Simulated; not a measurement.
# Ge2Lu2Cu2, a composed functional: a self-consistent calculation at fixed positions

Program: an electronic-structure code (development build), plane waves with its own PAW datasets. The cell is a known structure type with other elements put in, at an estimated volume. It was generated, and needn't be a real material.

## Input

Lengths are in Å, energies in eV and positions fractional. Keys for the starting density, mixing and convergence are left out.

```yaml
crystal:
  lattice:
    - [2.047687, 3.546696, 0.0]
    - [-2.047687, 3.546696, 0.0]
    - [0.0, 0.0, 7.529452]
  atoms:
    - { symbol: Ge, position: [0.3333, 0.3334, 0.25] }
    - { symbol: Ge, position: [0.6666, 0.6667, 0.75] }
    - { symbol: Lu, position: [0.0, 0.0, 0.0] }
    - { symbol: Lu, position: [0.0, 0.0, 0.5] }
    - { symbol: Cu, position: [0.3333, 0.3334, 0.75] }
    - { symbol: Cu, position: [0.6666, 0.6667, 0.25] }
kpoints:
  mp_grid: { grid: [5, 5, 3], shift: [0.0, 0.0, 0.5] }
magnetization:
  spin_polarized: false
scf:
  occupations: { method: methfessel_paxton, width: 0.0281 }
  lower_state_search: "off"
hamiltonian:
  pseudopotentials: { kind: paw }
  xc: { exchange: { slater: 0.6, b88: 0.4 }, correlation: pbe }
basis:
  ecutwfc: 420
```

## Result

- Free energy: -50705.9592 eV per cell, -8450.9932 eV per atom (its zero depends on the PAW datasets)
- Energy extrapolated to zero smearing: -50705.9589 eV per cell
- Valence electrons: 116
- k-points at the start of the run: 18
- Spin: not polarised

Electrons near each atom are the smooth valence density's integral over a sphere (radii in Å: Ge 1.40, Lu 1.40, Cu 1.40). The spheres may overlap, only waves up to 11 Å⁻¹ are summed, and the values aren't ionic charges.

| Atom | Electrons |
|---|---|
| Ge 1 | 13.20 |
| Ge 2 | 13.20 |
| Lu 3 | 22.84 |
| Lu 4 | 22.84 |
| Cu 5 | 18.79 |
| Cu 6 | 18.79 |

Long-wave Fourier components of the smooth valence density, as the integral over the cell of the density times exp(-iG·r), in electrons:

| h k l | d, Å | Re | Im |
|---|---|---|---|
| 0 0 2 | 3.765 | -15.1 | 0.00 |
| 0 1 0 | 3.547 | 11.3 | 0.01 |
| 1 0 0 | 3.547 | 11.3 | -0.01 |
| 1 1 0 | 3.547 | 11.3 | 0.00 |
| 0 1 1 | 3.209 | 8.49 | 0.00 |
| 0 1 -1 | 3.209 | -8.49 | 0.00 |
| 1 0 1 | 3.209 | 8.49 | 0.00 |
| 1 0 -1 | 3.209 | -8.49 | 0.00 |
| 1 1 1 | 3.209 | -8.49 | 0.00 |
| 1 1 -1 | 3.209 | 8.49 | 0.00 |
| 0 1 2 | 2.582 | 53.3 | -0.01 |
| 0 1 -2 | 2.582 | 53.3 | -0.01 |
| 1 0 2 | 2.582 | 53.3 | 0.01 |
| 1 0 -2 | 2.582 | 53.3 | 0.01 |

This state isn't known to be the ground state.
